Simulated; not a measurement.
# WBa3O6, HSE06: a self-consistent calculation at fixed positions

Program: an electronic-structure code (development build), plane waves with its own PAW datasets. The cell is a known structure type with other elements put in, then strained and with its atoms displaced. It was generated, and needn't be a real material.

## Input

Lengths are in Å, energies in eV and positions fractional. Keys for the starting density, mixing and convergence are left out.

```yaml
crystal:
  lattice:
    - [0.016158, 4.19605, 4.293722]
    - [4.196011, 0.065115, 4.244765]
    - [4.254635, 4.205717, 0.006491]
  atoms:
    - { symbol: W, position: [0.005127, 0.989933, 0.994567] }
    - { symbol: Ba, position: [0.243599, 0.234521, 0.268037] }
    - { symbol: Ba, position: [0.763436, 0.744387, 0.759085] }
    - { symbol: Ba, position: [0.525734, 0.494149, 0.50866] }
    - { symbol: O, position: [0.78727, 0.201095, 0.232014] }
    - { symbol: O, position: [0.227764, 0.774593, 0.221225] }
    - { symbol: O, position: [0.215773, 0.786812, 0.769471] }
    - { symbol: O, position: [0.786315, 0.217585, 0.765648] }
    - { symbol: O, position: [0.22104, 0.229699, 0.782711] }
    - { symbol: O, position: [0.781792, 0.779227, 0.232469] }
kpoints:
  mp_grid: { grid: [2, 2, 2], shift: [0, 0, 0] }
magnetization:
  spin_polarized: false
scf:
  occupations: { method: cold, width: 0.1256 }
hamiltonian:
  pseudopotentials: { kind: paw }
  xc: hse06
total_charge: -1
basis:
  ecutwfc: 420
```

## Result

The hybrid ran on the mesh above. Its free energy and density were then corrected to a 4×4×4 mesh, by adding the change that a PBE run showed between the two meshes.

- Free energy: -31647.1366 eV per cell, -3164.7137 eV per atom (its zero depends on the PAW datasets)
- Valence electrons: 81
- k-points at the start of the run: 8
- Spin: not polarised

Electrons near each atom are the smooth valence density's integral over a sphere (radii in Å: W 1.40, Ba 1.40, O 0.95). The spheres may overlap, only waves up to 11 Å⁻¹ are summed, and the values aren't ionic charges.

| Atom | Electrons |
|---|---|
| W 1 | 14.26 |
| Ba 2 | 7.39 |
| Ba 3 | 7.39 |
| Ba 4 | 7.93 |
| O 5 | 5.83 |
| O 6 | 5.83 |
| O 7 | 5.91 |
| O 8 | 5.91 |
| O 9 | 5.79 |
| O 10 | 5.87 |

Long-wave Fourier components of the smooth valence density, as its integral over the cell times exp(-iG·r), in electrons:

| h k l | d, Å | Re | Im |
|---|---|---|---|
| 1 1 1 | 4.903 | 8.59 | 1.66 |
| 0 0 1 | 4.893 | 8.11 | 0.66 |
| 1 0 0 | 4.877 | 11.4 | 0.54 |
| 0 1 0 | 4.802 | 10.9 | 0.51 |
| 1 1 0 | 4.266 | 15.7 | -0.46 |
| 0 1 1 | 4.217 | 15.8 | 0.60 |
| 1 0 1 | 4.168 | 15.4 | -0.73 |
| 1 0 -1 | 3.014 | 9.44 | -1.52 |
| 2 1 1 | 3.001 | 9.24 | -0.24 |
| 1 1 2 | 2.991 | 8.77 | -2.90 |
| 1 2 1 | 2.984 | 9.48 | 1.46 |
| 0 1 -1 | 2.961 | 8.74 | 1.87 |
| 1 -1 0 | 2.938 | 9.43 | -0.76 |
| 2 1 0 | 2.576 | 1.58 | 0.83 |

This state isn't known to be the ground state.
